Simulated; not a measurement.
# RbZn4As3, PBE: a self-consistent calculation at fixed positions

Program: an electronic-structure code (development build), plane waves with its own PAW datasets. The cell matches entry 4326074 of the Crystallography Open Database, at 1.018 times its volume per atom.

## Input

Lengths are in Å, energies in eV and positions fractional. Keys for the starting density, mixing and convergence are left out.

```yaml
crystal:
  lattice:
    - [4.196706, 0.0, 0.0]
    - [0.0, 4.196706, 0.0]
    - [0.0, 0.0, 10.417819]
  atoms:
    - { symbol: Rb, position: [0.0, 0.0, 0.5] }
    - { symbol: Zn, position: [0.0, 0.5, 0.15912] }
    - { symbol: Zn, position: [0.5, 0.0, 0.15912] }
    - { symbol: Zn, position: [0.0, 0.5, 0.84088] }
    - { symbol: Zn, position: [0.5, 0.0, 0.84088] }
    - { symbol: As, position: [0.5, 0.5, 0.29233] }
    - { symbol: As, position: [0.5, 0.5, 0.70767] }
    - { symbol: As, position: [0.0, 0.0, 0.0] }
kpoints:
  mp_grid: { grid: [4, 4, 2], shift: [0.0, 0.0, 0.0] }
magnetization:
  spin_polarized: false
scf:
  occupations: { method: fermi_dirac }
  lower_state_search: "off"
hamiltonian:
  pseudopotentials: { kind: paw }
  xc: pbe
basis:
  ecutwfc: 420
```

## Result

- Free energy: -31114.0226 eV per cell, -3889.2528 eV per atom (its zero depends on the PAW datasets)
- Energy extrapolated to zero smearing: -31114.0053 eV per cell
- Valence electrons: 102
- k-points at the start of the run: 12
- Spin: not polarised

Electrons near each atom are the smooth valence density's integral over a sphere (radii in Å: Rb 1.40, Zn 1.40, As 1.40). The spheres may overlap, only waves up to 11 Å⁻¹ are summed, and the values aren't ionic charges.

| Atom | Electrons |
|---|---|
| Rb 1 | 7.50 |
| Zn 2 | 11.26 |
| Zn 3 | 11.26 |
| Zn 4 | 11.26 |
| Zn 5 | 11.26 |
| As 6 | 14.19 |
| As 7 | 14.19 |
| As 8 | 14.23 |

Long-wave Fourier components of the smooth valence density, as its integral over the cell times exp(-iG·r), in electrons:

| h k l | d, Å | Re | Im |
|---|---|---|---|
| 0 0 1 | 10.418 | 23.6 | 0.00 |
| 0 0 2 | 5.209 | -20.2 | 0.00 |
| 0 1 0 | 4.197 | -6.44 | 0.00 |
| 1 0 0 | 4.197 | -6.44 | 0.00 |
| 0 1 1 | 3.893 | 12.4 | 0.00 |
| 0 1 -1 | 3.893 | 12.4 | 0.00 |
| 1 0 1 | 3.893 | 12.4 | 0.00 |
| 1 0 -1 | 3.893 | 12.4 | 0.00 |
| 0 0 3 | 3.473 | -13.9 | 0.00 |
| 0 1 2 | 3.268 | 33.6 | 0.00 |
| 0 1 -2 | 3.268 | 33.6 | 0.00 |
| 1 0 2 | 3.268 | 33.6 | 0.00 |
| 1 0 -2 | 3.268 | 33.6 | 0.00 |
| 1 1 0 | 2.967 | 0.75 | 0.00 |

This state isn't known to be the ground state.
